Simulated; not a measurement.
# Sn4Hf4, r2SCAN: a self-consistent calculation at fixed positions

Program: an electronic-structure code (development build), plane waves with its own PAW datasets. The cell matches entry 2310242 of the Crystallography Open Database, at 0.991 times its volume per atom.

## Input

Lengths are in Å, energies in eV and positions fractional. Keys for the starting density, mixing and convergence are left out.

```yaml
crystal:
  lattice:
    - [5.57796781, 0.0, 0.0]
    - [0.0, 5.57796781, 0.0]
    - [0.0, 0.0, 5.57796781]
  atoms:
    - { symbol: Sn, position: [0.845, 0.845, 0.845] }
    - { symbol: Sn, position: [0.655, 0.155, 0.345] }
    - { symbol: Sn, position: [0.345, 0.655, 0.155] }
    - { symbol: Sn, position: [0.155, 0.345, 0.655] }
    - { symbol: Hf, position: [0.155, 0.155, 0.155] }
    - { symbol: Hf, position: [0.345, 0.845, 0.655] }
    - { symbol: Hf, position: [0.655, 0.345, 0.845] }
    - { symbol: Hf, position: [0.845, 0.655, 0.345] }
kpoints:
  mp_grid: { grid: [3, 3, 3], shift: [0.5, 0.5, 0.5] }
magnetization:
  spin_polarized: false
scf:
  occupations: { method: fermi_dirac }
  lower_state_search: "off"
hamiltonian:
  pseudopotentials: { kind: paw }
  xc: r2scan
basis:
  ecutwfc: 500
```

## Result

- Free energy: -87088.9302 eV per cell, -10886.1163 eV per atom (its zero depends on the PAW datasets)
- Energy extrapolated to zero smearing: -87088.8181 eV per cell
- Valence electrons: 160
- k-points at the start of the run: 4
- Spin: not polarised

Electrons near each atom are the smooth valence density's integral over a sphere (radii in Å: Sn 1.40, Hf 1.40). The spheres may overlap, only waves up to 11 Å⁻¹ are summed, and the values aren't ionic charges.

| Atom | Electrons |
|---|---|
| Sn 1 | 12.48 |
| Sn 2 | 12.48 |
| Sn 3 | 12.48 |
| Sn 4 | 12.48 |
| Hf 5 | 23.93 |
| Hf 6 | 23.93 |
| Hf 7 | 23.93 |
| Hf 8 | 23.93 |

Long-wave Fourier components of the smooth valence density, as its integral over the cell times exp(-iG·r), in electrons:

| h k l | d, Å | Re | Im |
|---|---|---|---|
| 0 1 1 | 3.944 | 0.00 | -19.0 |
| 0 1 -1 | 3.944 | 0.00 | -19.0 |
| 1 0 1 | 3.944 | 0.00 | -19.0 |
| 1 0 -1 | 3.944 | 0.00 | 19.0 |
| 1 1 0 | 3.944 | 0.00 | -19.0 |
| 1 -1 0 | 3.944 | 0.00 | -19.0 |
| 1 1 1 | 3.220 | 19.0 | 21.4 |
| 1 1 -1 | 3.220 | 19.0 | -21.4 |
| 1 -1 1 | 3.220 | 19.0 | -21.4 |
| 1 -1 -1 | 3.220 | 19.0 | 21.4 |
| 0 0 2 | 2.789 | -35.4 | 0.00 |
| 0 2 0 | 2.789 | -35.4 | 0.00 |
| 2 0 0 | 2.789 | -35.4 | 0.00 |
| 0 1 2 | 2.494 | 0.00 | -17.2 |

This state isn't known to be the ground state.
